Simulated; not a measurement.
# Zr2Cr4, PBE: a self-consistent calculation at fixed positions

Program: an electronic-structure code (development build), plane waves with its own PAW datasets. The cell is strained, with displaced atoms. It was generated, and needn't be a real material.

## Input

Lengths are in Å, energies in eV and positions fractional. Keys for the starting density, mixing and convergence are left out.

```yaml
crystal:
  lattice:
    - [-0.001893, 3.496824, 3.5023]
    - [3.502977, -0.005617, 3.506023]
    - [3.499644, 3.497214, -0.002284]
  atoms:
    - { symbol: Zr, position: [0.004719, 0.960788, 0.026265] }
    - { symbol: Zr, position: [0.171447, 0.256403, 0.299653] }
    - { symbol: Cr, position: [0.637579, 0.652745, 0.628766] }
    - { symbol: Cr, position: [0.124988, 0.627525, 0.60774] }
    - { symbol: Cr, position: [0.669484, 0.561416, 0.180138] }
    - { symbol: Cr, position: [0.631888, 0.112738, 0.557377] }
kpoints:
  mp_grid: { grid: [5, 5, 5], shift: [0.0, 0.5, 0.0] }
magnetization:
  spin_polarized: false
scf:
  occupations: { method: fermi_dirac }
  lower_state_search: "off"
hamiltonian:
  pseudopotentials: { kind: paw }
  xc: pbe
basis:
  ecutwfc: 420
```

## Result

- Free energy: -21876.2031 eV per cell, -3646.0339 eV per atom (its zero depends on the PAW datasets)
- Energy extrapolated to zero smearing: -21876.0968 eV per cell
- Valence electrons: 80
- k-points at the start of the run: 63
- Spin: not polarised

Electrons near each atom are the smooth valence density's integral over a sphere (radii in Å: Zr 1.40, Cr 1.40). The spheres may overlap, only waves up to 11 Å⁻¹ are summed, and the values aren't ionic charges.

| Atom | Electrons |
|---|---|
| Zr 1 | 10.39 |
| Zr 2 | 10.51 |
| Cr 3 | 14.15 |
| Cr 4 | 13.96 |
| Cr 5 | 14.24 |
| Cr 6 | 14.38 |

Long-wave Fourier components of the smooth valence density, as the integral over the cell of the density times exp(-iG·r), in electrons:

| h k l | d, Å | Re | Im |
|---|---|---|---|
| 0 1 0 | 4.049 | -8.58 | 8.02 |
| 0 0 1 | 4.044 | -16.7 | -0.11 |
| 1 0 0 | 4.043 | -0.46 | 11.3 |
| 1 1 1 | 4.040 | -3.54 | -11.3 |
| 1 1 0 | 3.505 | -1.03 | -1.18 |
| 0 1 1 | 3.502 | -6.27 | 1.97 |
| 1 0 1 | 3.500 | 7.78 | -3.89 |
| 0 1 -1 | 2.479 | 11.1 | -1.98 |
| 1 2 1 | 2.478 | 10.7 | 3.26 |
| 1 -1 0 | 2.478 | 6.59 | -2.43 |
| 1 0 -1 | 2.477 | 6.91 | 0.05 |
| 2 1 1 | 2.475 | 7.15 | 4.26 |
| 1 1 2 | 2.474 | 7.54 | 13.5 |
| 1 2 0 | 2.115 | 9.38 | 14.6 |

This state isn't known to be the ground state. Spin polarisation was switched off, and a magnetic state may lie much lower.
